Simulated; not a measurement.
# Ca2In4P4, a composed functional: a self-consistent calculation at fixed positions

Program: an electronic-structure code (development build), plane waves with its own PAW datasets. The cell matches entry 2017323 of the Crystallography Open Database, at 1.032 times its volume per atom.

## Input

Lengths are in Å, energies in eV and positions fractional. Keys for the starting density, mixing and convergence are left out.

```yaml
crystal:
  lattice:
    - [2.032475, 3.520346, 0.0]
    - [-2.032475, 3.520346, 0.0]
    - [0.0, 0.0, 17.593896]
  atoms:
    - { symbol: Ca, position: [0.0, 0.0, 0.5] }
    - { symbol: Ca, position: [0.0, 0.0, 0.0] }
    - { symbol: In, position: [0.6667, 0.6666, 0.32934] }
    - { symbol: In, position: [0.3334, 0.3333, 0.82934] }
    - { symbol: In, position: [0.6667, 0.6666, 0.17066] }
    - { symbol: In, position: [0.3333, 0.3333, 0.67066] }
    - { symbol: P, position: [0.3333, 0.3334, 0.39679] }
    - { symbol: P, position: [0.6666, 0.6667, 0.89679] }
    - { symbol: P, position: [0.3333, 0.3334, 0.10321] }
    - { symbol: P, position: [0.6667, 0.6667, 0.60321] }
kpoints:
  mp_grid: { grid: [5, 5, 1], shift: [0.0, 0.0, 0.5] }
magnetization:
  spin_polarized: false
scf:
  occupations: { method: gaussian, width: 0.0112 }
  lower_state_search: "off"
hamiltonian:
  pseudopotentials: { kind: paw }
  xc: { exchange: r2scan, correlation: pbe }
basis:
  ecutwfc: 500
```

## Result

- Free energy: -29134.5742 eV per cell, -2913.4574 eV per atom (its zero depends on the PAW datasets)
- Energy extrapolated to zero smearing: -29134.5742 eV per cell
- Valence electrons: 92
- k-points at the start of the run: 9
- Spin: not polarised

Electrons near each atom are the smooth valence density's integral over a sphere (radii in Å: Ca 1.40, In 1.40, P 1.39). The spheres may overlap, only waves up to 11 Å⁻¹ are summed, and the values aren't ionic charges.

| Atom | Electrons |
|---|---|
| Ca 1 | 8.39 |
| Ca 2 | 8.39 |
| In 3 | 11.44 |
| In 4 | 11.44 |
| In 5 | 11.44 |
| In 6 | 11.44 |
| P 7 | 4.60 |
| P 8 | 4.60 |
| P 9 | 4.60 |
| P 10 | 4.60 |

Long-wave Fourier components of the smooth valence density, as its integral over the cell times exp(-iG·r), in electrons:

| h k l | d, Å | Re | Im |
|---|---|---|---|
| 0 0 2 | 8.797 | -3.05 | 0.00 |
| 0 0 4 | 4.399 | -12.4 | 0.00 |
| 0 1 0 | 3.520 | -9.69 | 0.00 |
| 1 0 0 | 3.520 | -9.68 | 0.00 |
| 1 1 0 | 3.520 | -9.68 | 0.00 |
| 0 1 1 | 3.452 | 20.6 | 0.01 |
| 0 1 -1 | 3.452 | -20.6 | -0.01 |
| 1 0 1 | 3.452 | 20.6 | 0.00 |
| 1 0 -1 | 3.452 | -20.7 | 0.01 |
| 1 1 1 | 3.452 | -20.6 | 0.00 |
| 1 1 -1 | 3.452 | 20.7 | 0.01 |
| 0 1 2 | 3.268 | 19.6 | 0.00 |
| 0 1 -2 | 3.268 | 19.6 | 0.00 |
| 1 0 2 | 3.268 | 19.6 | -0.01 |

This state isn't known to be the ground state.
